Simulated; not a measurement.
# PtCdN6C6, r2SCAN: a self-consistent calculation at fixed positions

Program: an electronic-structure code (development build), plane waves with its own PAW datasets. The cell is strained, with displaced atoms. It was generated, and needn't be a real material.

## Input

Lengths are in Å, energies in eV and positions fractional. Keys for the starting density, mixing and convergence are left out.

```yaml
crystal:
  lattice:
    - [0.00929695, 5.53032983, 5.54930533]
    - [5.54406933, 0.0144529, 5.54414938]
    - [5.54894078, 5.53004533, 0.00958145]
  atoms:
    - { symbol: Pt, position: [0.0009326, 0.00051661, 0.99482194] }
    - { symbol: Cd, position: [0.50414861, 0.49872732, 0.49900362] }
    - { symbol: "N", position: [0.28878749, 0.28410909, 0.71828961] }
    - { symbol: "N", position: [0.71636618, 0.71237737, 0.28902603] }
    - { symbol: "N", position: [0.71479371, 0.2825557, 0.28675843] }
    - { symbol: "N", position: [0.28806114, 0.7107407, 0.71796296] }
    - { symbol: "N", position: [0.28562832, 0.71953708, 0.28286859] }
    - { symbol: "N", position: [0.71149097, 0.28647826, 0.71282904] }
    - { symbol: C, position: [0.19208205, 0.18756111, 0.81264467] }
    - { symbol: C, position: [0.81373115, 0.81609898, 0.18533451] }
    - { symbol: C, position: [0.81756455, 0.18396836, 0.18336591] }
    - { symbol: C, position: [0.18945862, 0.80734084, 0.81257003] }
    - { symbol: C, position: [0.19158289, 0.8156149, 0.18389962] }
    - { symbol: C, position: [0.81111843, 0.18614731, 0.8161713] }
kpoints:
  mp_grid: { grid: [3, 3, 3], shift: [0.0, 0.5, 0.0] }
magnetization:
  spin_polarized: false
scf:
  occupations: { method: fermi_dirac, width: 0.0425 }
  lower_state_search: "off"
hamiltonian:
  pseudopotentials: { kind: paw }
  xc: r2scan
basis:
  ecutwfc: 500
```

## Result

- Free energy: -24617.2759 eV per cell, -1758.3768 eV per atom (its zero depends on the PAW datasets)
- Energy extrapolated to zero smearing: -24617.2759 eV per cell
- Valence electrons: 92
- k-points at the start of the run: 14
- Spin: not polarised

Electrons near each atom are the smooth valence density's integral over a sphere (radii in Å: Pt 1.40, Cd 1.40, N 1.02, C 1.06). The spheres may overlap, only waves up to 11 Å⁻¹ are summed, and the values aren't ionic charges.

| Atom | Electrons |
|---|---|
| Pt 1 | 17.50 |
| Cd 2 | 18.53 |
| N 3 | 5.55 |
| N 4 | 5.43 |
| N 5 | 5.42 |
| N 6 | 5.58 |
| N 7 | 5.56 |
| N 8 | 5.42 |
| C 9 | 4.98 |
| C 10 | 4.81 |
| C 11 | 4.79 |
| C 12 | 5.04 |
| C 13 | 5.01 |
| C 14 | 4.80 |

Long-wave Fourier components of the smooth valence density, as its integral over the cell times exp(-iG·r), in electrons:

| h k l | d, Å | Re | Im |
|---|---|---|---|
| 1 1 1 | 6.405 | -0.62 | 0.58 |
| 1 0 0 | 6.390 | -0.67 | 0.25 |
| 0 0 1 | 6.390 | 0.00 | 0.52 |
| 0 1 0 | 6.383 | -0.17 | -0.19 |
| 1 1 0 | 5.542 | 51.0 | -0.31 |
| 0 1 1 | 5.542 | 50.9 | 0.23 |
| 1 0 1 | 5.523 | 50.9 | -0.80 |
| 1 2 1 | 3.920 | 19.7 | -0.08 |
| 2 1 1 | 3.917 | 19.7 | 0.01 |
| 1 0 -1 | 3.917 | 19.8 | -0.95 |
| 1 1 2 | 3.917 | 19.8 | 0.08 |
| 1 -1 0 | 3.907 | 19.7 | -0.60 |
| 0 1 -1 | 3.907 | 19.9 | 0.01 |
| 2 2 1 | 3.345 | -2.39 | 0.69 |

This state isn't known to be the ground state.
